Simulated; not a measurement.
# Ti5Dy, PBEsol with spin-orbit coupling: a self-consistent calculation at fixed positions

Program: an electronic-structure code (development build), plane waves with its own PAW datasets. The cell is a known structure type with other elements put in, at an estimated volume. It was generated, and needn't be a real material.

## Input

Lengths are in Å, energies in eV and positions fractional. Keys for the starting density, mixing and convergence are left out.

```yaml
crystal:
  lattice:
    - [2.60969598, 4.52012489, 0.0]
    - [-2.60969598, 4.52012489, 0.0]
    - [0.0, 0.0, 4.23624335]
  atoms:
    - { symbol: Ti, position: [0.5, 0.5, 0.5], spin: 1, spin_axis: [0.26879, -0.24649, 0.93113] }
    - { symbol: Ti, position: [0.5, 0.0, 0.5], spin: 1, spin_axis: [0.26879, -0.24649, 0.93113] }
    - { symbol: Ti, position: [0.0, 0.5, 0.5], spin: 1, spin_axis: [0.26879, -0.24649, 0.93113] }
    - { symbol: Dy, position: [0.0, 0.0, 0.0], spin: 5, spin_axis: [0.26879, -0.24649, 0.93113] }
    - { symbol: Ti, position: [0.3333, 0.3334, 0.0], spin: 1, spin_axis: [0.26879, -0.24649, 0.93113] }
    - { symbol: Ti, position: [0.6666, 0.6667, 0.0], spin: 1, spin_axis: [0.26879, -0.24649, 0.93113] }
kpoints:
  mp_grid: { grid: [4, 4, 4], shift: [0.0, 0.0, 0.5] }
magnetization:
  noncollinear: true
  spin_orbit: true
scf:
  occupations: { method: fermi_dirac }
hamiltonian:
  pseudopotentials: { kind: paw_fr }
  xc: pbesol
basis:
  ecutwfc: 420
```

## Result

- Free energy: -22875.3985 eV per cell, -3812.5664 eV per atom (its zero depends on the PAW datasets)
- Energy extrapolated to zero smearing: -22875.1411 eV per cell
- Valence electrons: 80
- k-points at the start of the run: 64
- Spin: spinor wavefunctions
- Total spin moment of the cell: about (4.4, -2.5, 1.2) μB

Electrons near each atom are the smooth valence density's integral over a sphere (radii in Å: Ti 1.40, Dy 1.40). The spheres may overlap, only waves up to 11 Å⁻¹ are summed, and the values aren't ionic charges. The spin moments are the program's own, under a smooth weight round each atom that overlaps its neighbours', so an atom can show some of a neighbour's spin and they needn't add up to the total.

| Atom | Electrons | Spin moment (x, y, z), μB |
|---|---|---|
| Ti 1 | 11.39 | 0.06, -0.03, 0.01 |
| Ti 2 | 11.39 | 0.05, -0.03, 0.01 |
| Ti 3 | 11.39 | 0.06, -0.03, 0.01 |
| Dy 4 | 17.97 | 3.91, -2.25, 1.11 |
| Ti 5 | 11.37 | 0.03, -0.01, 0.00 |
| Ti 6 | 11.37 | 0.03, -0.01, 0.00 |

Long-wave Fourier components of the smooth valence density, as its integral over the cell times exp(-iG·r), in electrons:

| h k l | d, Å | Re | Im |
|---|---|---|---|
| 0 1 0 | 4.520 | -3.08 | 0.00 |
| 1 0 0 | 4.520 | -3.08 | 0.00 |
| 1 1 0 | 4.520 | -3.08 | 0.00 |
| 0 0 1 | 4.236 | 6.26 | 0.00 |
| 0 1 1 | 3.091 | 12.9 | 0.00 |
| 0 1 -1 | 3.091 | 12.9 | 0.00 |
| 1 0 1 | 3.091 | 12.9 | 0.00 |
| 1 0 -1 | 3.091 | 12.9 | 0.00 |
| 1 1 1 | 3.091 | 12.9 | 0.00 |
| 1 1 -1 | 3.091 | 12.9 | 0.00 |
| 1 -1 0 | 2.610 | 17.8 | 0.01 |
| 1 2 0 | 2.610 | 17.8 | 0.00 |
| 2 1 0 | 2.610 | 17.8 | 0.00 |
| 0 2 0 | 2.260 | 20.9 | 0.00 |

This state isn't known to be the ground state. An open f shell has many self-consistent states, and a run often ends in a higher one.
